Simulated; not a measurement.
# NdTl3, r2SCAN: a self-consistent calculation at fixed positions

Program: an electronic-structure code (development build), plane waves with its own PAW datasets. The cell matches entry 1523452 of the Crystallography Open Database, at 1.006 times its volume per atom.

## Input

Lengths are in Å, energies in eV and positions fractional. Keys for the starting density, mixing and convergence are left out.

```yaml
crystal:
  lattice:
    - [4.745733, 0.0, 0.0]
    - [0.0, 4.745733, 0.0]
    - [0.0, 0.0, 4.745733]
  atoms:
    - { symbol: Nd, position: [0.0, 0.0, 0.0] }
    - { symbol: Tl, position: [0.0, 0.5, 0.5] }
    - { symbol: Tl, position: [0.5, 0.0, 0.5] }
    - { symbol: Tl, position: [0.5, 0.5, 0.0] }
kpoints:
  mp_grid: { grid: [4, 4, 4], shift: [0.0, 0.0, 0.0] }
magnetization:
  spin_polarized: false
scf:
  occupations: { method: fermi_dirac }
  lower_state_search: standard
hamiltonian:
  pseudopotentials: { kind: paw }
  xc: r2scan
basis:
  ecutwfc: 500
```

## Result

- Free energy: -41719.7825 eV per cell, -10429.9456 eV per atom (its zero depends on the PAW datasets)
- Energy extrapolated to zero smearing: -41719.5951 eV per cell
- Valence electrons: 53
- k-points at the start of the run: 36 (the crystal's symmetry wasn't imposed)
- Spin: not polarised

Electrons near each atom are the smooth valence density's integral over a sphere (radii in Å: Nd 1.40, Tl 1.40). The spheres may overlap, only waves up to 11 Å⁻¹ are summed, and the values aren't ionic charges.

| Atom | Electrons |
|---|---|
| Nd 1 | 11.52 |
| Tl 2 | 11.36 |
| Tl 3 | 11.36 |
| Tl 4 | 11.36 |

Long-wave Fourier components of the smooth valence density, as its integral over the cell times exp(-iG·r), in electrons:

| h k l | d, Å | Re | Im |
|---|---|---|---|
| 0 0 1 | 4.746 | 0.06 | 0.00 |
| 0 1 0 | 4.746 | 0.06 | 0.00 |
| 1 0 0 | 4.746 | 0.06 | 0.00 |
| 0 1 1 | 3.356 | -0.41 | 0.00 |
| 0 1 -1 | 3.356 | -0.41 | 0.00 |
| 1 0 1 | 3.356 | -0.41 | 0.00 |
| 1 0 -1 | 3.356 | -0.41 | 0.00 |
| 1 1 0 | 3.356 | -0.41 | 0.00 |
| 1 -1 0 | 3.356 | -0.41 | 0.00 |
| 1 1 1 | 2.740 | 24.4 | 0.00 |
| 1 1 -1 | 2.740 | 24.4 | 0.00 |
| 1 -1 1 | 2.740 | 24.4 | 0.00 |
| 1 -1 -1 | 2.740 | 24.4 | 0.00 |
| 0 0 2 | 2.373 | 19.9 | 0.00 |

This state isn't known to be the ground state.
